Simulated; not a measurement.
# B3La3Pt6, PBE: a self-consistent calculation at fixed positions

Program: an electronic-structure code (development build), plane waves with its own PAW datasets. The cell is disordered. It was generated, and needn't be a real material.

## Input

Lengths are in Å, energies in eV and positions fractional. Keys for the starting density, mixing and convergence are left out.

```yaml
crystal:
  lattice:
    - [7.404974, 0.675241, 0.136887]
    - [-1.503557, 4.706987, 0.317974]
    - [0.160069, -0.037918, 5.946845]
  atoms:
    - { symbol: B, position: [0.950501, 0.58774, 0.864176] }
    - { symbol: B, position: [0.580446, 0.20776, 0.515479] }
    - { symbol: B, position: [0.731695, 0.772732, 0.026061] }
    - { symbol: La, position: [0.362126, 0.723457, 0.707476] }
    - { symbol: La, position: [0.989777, 0.529661, 0.421293] }
    - { symbol: La, position: [0.116692, 0.109516, 0.969957] }
    - { symbol: Pt, position: [0.784447, 0.0455, 0.725751] }
    - { symbol: Pt, position: [0.485707, 0.484915, 0.27108] }
    - { symbol: Pt, position: [0.218268, 0.120854, 0.43436] }
    - { symbol: Pt, position: [0.805668, 0.977757, 0.323332] }
    - { symbol: Pt, position: [0.538988, 0.044608, 0.100431] }
    - { symbol: Pt, position: [0.648297, 0.437786, 0.814403] }
kpoints:
  mp_grid: { grid: [3, 4, 3], shift: [0.5, 0.0, 0.0] }
magnetization:
  spin_polarized: false
scf:
  occupations: { method: fermi_dirac }
  lower_state_search: "off"
hamiltonian:
  pseudopotentials: { kind: paw }
  xc: pbe
basis:
  ecutwfc: 420
```

## Result

- Free energy: -94357.8055 eV per cell, -7863.1505 eV per atom (its zero depends on the PAW datasets)
- Energy extrapolated to zero smearing: -94357.6973 eV per cell
- Valence electrons: 150
- k-points at the start of the run: 19
- Spin: not polarised

Electrons near each atom are the smooth valence density's integral over a sphere (radii in Å: B 1.15, La 1.40, Pt 1.40). The spheres may overlap, only waves up to 11 Å⁻¹ are summed, and the values aren't ionic charges.

| Atom | Electrons |
|---|---|
| B 1 | 2.53 |
| B 2 | 2.75 |
| B 3 | 3.08 |
| La 4 | 8.37 |
| La 5 | 8.38 |
| La 6 | 8.36 |
| Pt 7 | 17.41 |
| Pt 8 | 17.15 |
| Pt 9 | 17.11 |
| Pt 10 | 17.38 |
| Pt 11 | 17.27 |
| Pt 12 | 17.43 |

Long-wave Fourier components of the smooth valence density, as the integral over the cell of the density times exp(-iG·r), in electrons:

| h k l | d, Å | Re | Im |
|---|---|---|---|
| 1 0 0 | 7.252 | -19.8 | 23.4 |
| 0 0 1 | 5.932 | -6.75 | -8.00 |
| 0 1 0 | 4.827 | 21.5 | -18.1 |
| 1 0 1 | 4.725 | -26.5 | 17.3 |
| 1 -1 0 | 4.494 | 16.0 | 4.79 |
| 1 0 -1 | 4.469 | -3.45 | 3.36 |
| 0 1 1 | 3.861 | -2.57 | -5.77 |
| 1 1 0 | 3.667 | 11.5 | 9.55 |
| 0 1 -1 | 3.637 | 0.32 | 8.63 |
| 2 0 0 | 3.626 | -6.88 | -7.28 |
| 1 -1 -1 | 3.620 | -12.2 | 8.97 |
| 1 -1 1 | 3.546 | -7.72 | -18.2 |
| 2 -1 0 | 3.260 | -13.1 | 1.13 |
| 1 1 1 | 3.229 | 8.89 | 13.8 |

This state isn't known to be the ground state.
